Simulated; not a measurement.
# Mg6La2, a composed functional: a self-consistent calculation at fixed positions

Program: an electronic-structure code (development build), plane waves with its own PAW datasets. The cell is disordered. It was generated, and needn't be a real material.

## Input

Lengths are in Å, energies in eV and positions fractional. Keys for the starting density, mixing and convergence are left out.

```yaml
crystal:
  lattice:
    - [6.387193, 0.021748, 0.446808]
    - [-0.003912, 5.178228, 1.057092]
    - [-0.935899, -1.796222, 5.994353]
  atoms:
    - { symbol: Mg, position: [0.418665, 0.958203, 0.985859] }
    - { symbol: Mg, position: [0.758011, 0.768124, 0.755593] }
    - { symbol: La, position: [0.906168, 0.915246, 0.299482] }
    - { symbol: La, position: [0.522781, 0.25366, 0.593939] }
    - { symbol: Mg, position: [0.830148, 0.385947, 0.025338] }
    - { symbol: Mg, position: [0.046719, 0.444168, 0.560502] }
    - { symbol: Mg, position: [0.252836, 0.449799, 0.97409] }
    - { symbol: Mg, position: [0.377467, 0.727725, 0.354921] }
kpoints:
  mp_grid: { grid: [3, 4, 3], shift: [0.5, 0.0, 0.0] }
magnetization:
  spin_polarized: false
scf:
  occupations: { method: gaussian, width: 0.0132 }
  lower_state_search: "off"
hamiltonian:
  pseudopotentials: { kind: paw }
  xc:
    exchange: { pbe: { weight: 1.0, kappa: 1.231, mu: 0.1996 } }
    correlation: lyp
basis:
  ecutwfc: 420
```

## Result

- Free energy: -23999.2730 eV per cell, -2999.9091 eV per atom (its zero depends on the PAW datasets)
- Energy extrapolated to zero smearing: -23999.2728 eV per cell
- Valence electrons: 82
- k-points at the start of the run: 19
- Spin: not polarised

Electrons near each atom are the smooth valence density's integral over a sphere (radii in Å: Mg 1.40, La 1.40). The spheres may overlap, only waves up to 11 Å⁻¹ are summed, and the values aren't ionic charges.

| Atom | Electrons |
|---|---|
| Mg 1 | 8.97 |
| Mg 2 | 9.06 |
| La 3 | 8.29 |
| La 4 | 8.35 |
| Mg 5 | 8.98 |
| Mg 6 | 9.01 |
| Mg 7 | 9.02 |
| Mg 8 | 9.05 |

Long-wave Fourier components of the smooth valence density, as its integral over the cell times exp(-iG·r), in electrons:

| h k l | d, Å | Re | Im |
|---|---|---|---|
| 1 0 0 | 6.381 | -2.44 | 0.53 |
| 0 0 1 | 6.282 | 3.57 | 2.79 |
| 0 1 0 | 5.264 | -8.43 | 4.37 |
| 1 0 -1 | 4.670 | 2.82 | 1.46 |
| 1 0 1 | 4.305 | -9.51 | -2.84 |
| 0 1 -1 | 4.221 | -4.88 | 2.33 |
| 1 1 0 | 4.079 | -12.5 | 1.59 |
| 1 -1 0 | 4.042 | -10.6 | 9.04 |
| 0 1 1 | 3.871 | 5.28 | -8.97 |
| 1 1 -1 | 3.625 | 0.80 | 10.1 |
| 1 -1 1 | 3.424 | -0.07 | 3.40 |
| 1 -1 -1 | 3.375 | -8.30 | -6.31 |
| 1 1 1 | 3.248 | -9.10 | -23.9 |
| 2 0 0 | 3.190 | -2.61 | 19.4 |

This state isn't known to be the ground state.
